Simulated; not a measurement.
# ReBr5K2, PBE: a self-consistent calculation at fixed positions

Program: an electronic-structure code (development build), plane waves with its own PAW datasets. The cell is a crystal's, with a point defect. It was generated, and needn't be a real material.

## Input

Lengths are in Å, energies in eV and positions fractional. Keys for the starting density, mixing and convergence are left out.

```yaml
crystal:
  lattice:
    - [-0.017768, 5.271837, 5.253063]
    - [5.251468, 0.005417, 5.229878]
    - [5.271202, 5.268386, -0.014317]
  atoms:
    - { symbol: Re, position: [0.985171, 0.003258, 0.954596] }
    - { symbol: Br, position: [0.773093, 0.228873, 0.218858] }
    - { symbol: Br, position: [0.259037, 0.777474, 0.759566] }
    - { symbol: Br, position: [0.752165, 0.202695, 0.769488] }
    - { symbol: Br, position: [0.312448, 0.215046, 0.752674] }
    - { symbol: Br, position: [0.769146, 0.777133, 0.173287] }
    - { symbol: K, position: [0.222597, 0.248823, 0.275361] }
    - { symbol: K, position: [0.818651, 0.734576, 0.703443] }
kpoints:
  mp_grid: { grid: [3, 3, 3], shift: [0.0, 0.5, 0.5] }
magnetization:
  spin_polarized: true
scf:
  occupations: { method: cold, width: 0.1447 }
hamiltonian:
  pseudopotentials: { kind: paw }
  xc: pbe
basis:
  ecutwfc: 420
```

## Result

- Free energy: -27864.2899 eV per cell, -3483.0362 eV per atom (its zero depends on the PAW datasets)
- Energy extrapolated to zero smearing: -27864.2831 eV per cell
- Valence electrons: 68
- k-points at the start of the run: 14
- Spin: collinear
- Total spin moment of the cell: about 2.0 μB

Electrons near each atom are the smooth valence density's integral over a sphere (radii in Å: Re 1.40, Br 1.40, K 1.40). The spheres may overlap, only waves up to 11 Å⁻¹ are summed, and the values aren't ionic charges. The spin moments are the program's own, from other spheres that don't overlap.

| Atom | Electrons | Spin moment, μB |
|---|---|---|
| Re 1 | 13.96 | 0.98 |
| Br 2 | 6.09 | 0.04 |
| Br 3 | 6.29 | 0.06 |
| Br 4 | 6.37 | 0.05 |
| Br 5 | 6.04 | 0.01 |
| Br 6 | 6.26 | 0.03 |
| K 7 | 7.77 | 0.00 |
| K 8 | 7.78 | 0.01 |

Long-wave Fourier components of the smooth valence density, as its integral over the cell times exp(-iG·r), in electrons:

| h k l | d, Å | Re | Im |
|---|---|---|---|
| 1 0 0 | 6.093 | 16.0 | 6.70 |
| 0 0 1 | 6.088 | 13.8 | 9.82 |
| 1 1 1 | 6.066 | 10.9 | 9.82 |
| 0 1 0 | 6.057 | 17.6 | -5.92 |
| 0 1 1 | 5.270 | 3.41 | 4.70 |
| 1 0 1 | 5.267 | 12.5 | 5.51 |
| 1 1 0 | 5.248 | 3.44 | 4.56 |
| 1 0 -1 | 3.732 | 8.91 | 1.52 |
| 1 1 2 | 3.726 | 15.1 | 8.06 |
| 1 -1 0 | 3.725 | 16.5 | -0.99 |
| 2 1 1 | 3.721 | 16.4 | 3.13 |
| 0 1 -1 | 3.715 | 18.3 | -3.99 |
| 1 2 1 | 3.706 | 9.40 | 5.80 |
| 1 -1 -1 | 3.183 | 1.16 | 3.57 |

This state isn't known to be the ground state.
